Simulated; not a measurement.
# Er2F2Cl2, B3LYP: a self-consistent calculation at fixed positions

Program: an electronic-structure code (development build), plane waves with its own PAW datasets. The cell is a known structure type with other elements put in, at an estimated volume. It was generated, and needn't be a real material.

## Input

Lengths are in Å, energies in eV and positions fractional. Keys for the starting density, mixing and convergence are left out.

```yaml
crystal:
  lattice:
    - [4.121944, 0.0, 0.0]
    - [0.0, 4.121944, 0.0]
    - [0.0, 0.0, 6.978126]
  atoms:
    - { symbol: Er, position: [0.0, 0.5, 0.18], spin: 3.0 }
    - { symbol: Er, position: [0.5, 0.0, 0.82], spin: 3.0 }
    - { symbol: F, position: [0.0, 0.0, 0.0] }
    - { symbol: F, position: [0.5, 0.5, 0.0] }
    - { symbol: Cl, position: [0.0, 0.5, 0.64] }
    - { symbol: Cl, position: [0.5, 0.0, 0.36] }
kpoints:
  mp_grid: { grid: [5, 5, 3], shift: [0, 0, 0] }
magnetization:
  spin_polarized: true
scf:
  occupations: { method: gaussian, width: 0.0187 }
hamiltonian:
  pseudopotentials: { kind: paw }
  xc: b3lyp
basis:
  ecutwfc: 420
```

## Result

- Free energy: -28003.1668 eV per cell, -4667.1945 eV per atom (its zero depends on the PAW datasets)
- Energy extrapolated to zero smearing: -28003.1668 eV per cell
- Valence electrons: 72
- k-points at the start of the run: 12
- Spin: collinear
- Total spin moment of the cell: about 4.0 μB

Electrons near each atom are the smooth valence density's integral over a sphere (radii in Å: Er 1.40, F 0.96, Cl 1.28). The spheres may overlap, only waves up to 11 Å⁻¹ are summed, and the values aren't ionic charges. The spin moments are the program's own, from other spheres that don't overlap.

| Atom | Electrons | Spin moment, μB |
|---|---|---|
| Er 1 | 19.98 | 1.99 |
| Er 2 | 19.98 | 1.99 |
| F 3 | 6.77 | 0.00 |
| F 4 | 6.77 | 0.00 |
| Cl 5 | 6.25 | 0.00 |
| Cl 6 | 6.25 | 0.00 |

Long-wave Fourier components of the smooth valence density, as its integral over the cell times exp(-iG·r), in electrons:

| h k l | d, Å | Re | Im |
|---|---|---|---|
| 0 0 1 | 6.978 | 22.4 | 0.00 |
| 0 1 1 | 3.549 | -0.01 | 22.4 |
| 0 1 -1 | 3.549 | 0.00 | -22.4 |
| 1 0 1 | 3.549 | 0.00 | -22.4 |
| 1 0 -1 | 3.549 | -0.01 | 22.4 |
| 0 0 2 | 3.489 | -10.2 | 0.00 |
| 1 1 0 | 2.915 | -24.8 | 0.01 |
| 1 -1 0 | 2.915 | -24.8 | 0.00 |
| 1 1 1 | 2.689 | 2.52 | 0.01 |
| 1 1 -1 | 2.689 | 2.52 | 0.01 |
| 1 -1 1 | 2.689 | 2.53 | 0.00 |
| 1 -1 -1 | 2.689 | 2.52 | 0.00 |
| 0 1 2 | 2.663 | 0.02 | 26.7 |
| 0 1 -2 | 2.663 | 0.00 | -26.8 |

This state isn't known to be the ground state. A hybrid can settle in a wrong state on a partly filled d or f shell, so these values are doubtful.
